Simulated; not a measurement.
# MoCu, a composed functional: a self-consistent calculation at fixed positions

Program: an electronic-structure code (development build), plane waves with its own PAW datasets. The cell is a known structure type with other elements put in, then strained and with its atoms displaced. It was generated, and needn't be a real material.

## Input

Lengths are in Å, energies in eV and positions fractional. Keys for the starting density, mixing and convergence are left out.

```yaml
crystal:
  lattice:
    - [3.152123, -0.020174, 0.047453]
    - [-0.020174, 3.225653, 0.019487]
    - [0.043161, 0.017725, 2.935615]
  atoms:
    - { symbol: Mo, position: [0.499295, 0.53019, 0.493289] }
    - { symbol: Cu, position: [0.982405, 0.981901, 0.038558] }
kpoints:
  mp_grid: { grid: [4, 4, 5], shift: [0, 0, 0] }
magnetization:
  spin_polarized: false
scf:
  occupations: { method: fermi_dirac }
hamiltonian:
  pseudopotentials: { kind: paw }
  xc: { exchange: pbesol, correlation: pbesol, exx: { coeff: 0.362 } }
basis:
  ecutwfc: 420
```

## Result

The hybrid ran on the mesh above. Its free energy and density were then corrected to a 6×6×6 mesh, by adding the change that a PBEsol run showed between the two meshes.

- Free energy: -11524.5462 eV per cell, -5762.2731 eV per atom (its zero depends on the PAW datasets)
- Valence electrons: 33
- k-points at the start of the run: 42
- Spin: not polarised

Electrons near each atom are the smooth valence density's integral over a sphere (radii in Å: Mo 1.40, Cu 1.40). The spheres may overlap, only waves up to 11 Å⁻¹ are summed, and the values aren't ionic charges.

| Atom | Electrons |
|---|---|
| Mo 1 | 12.41 |
| Cu 2 | 18.97 |

Long-wave Fourier components of the smooth valence density, as its integral over the cell times exp(-iG·r), in electrons:

| h k l | d, Å | Re | Im |
|---|---|---|---|
| 0 1 0 | 3.225 | 6.97 | 3.28 |
| 1 0 0 | 3.151 | 6.88 | 1.62 |
| 0 0 1 | 2.934 | 6.60 | -3.81 |
| 1 -1 0 | 2.269 | 17.6 | 0.97 |
| 1 1 0 | 2.239 | 17.1 | 1.82 |
| 0 1 1 | 2.184 | 17.0 | -2.28 |
| 1 0 1 | 2.180 | 17.0 | -1.37 |
| 0 1 -1 | 2.157 | 16.0 | 3.10 |
| 1 0 -1 | 2.116 | 15.9 | 3.94 |
| 1 1 1 | 1.806 | 6.98 | 0.32 |
| 1 -1 1 | 1.806 | 6.72 | -3.35 |
| 1 -1 -1 | 1.784 | 6.66 | 1.93 |
| 1 1 -1 | 1.755 | 5.88 | 5.30 |
| 0 2 0 | 1.613 | 11.7 | 1.07 |

This state isn't known to be the ground state.
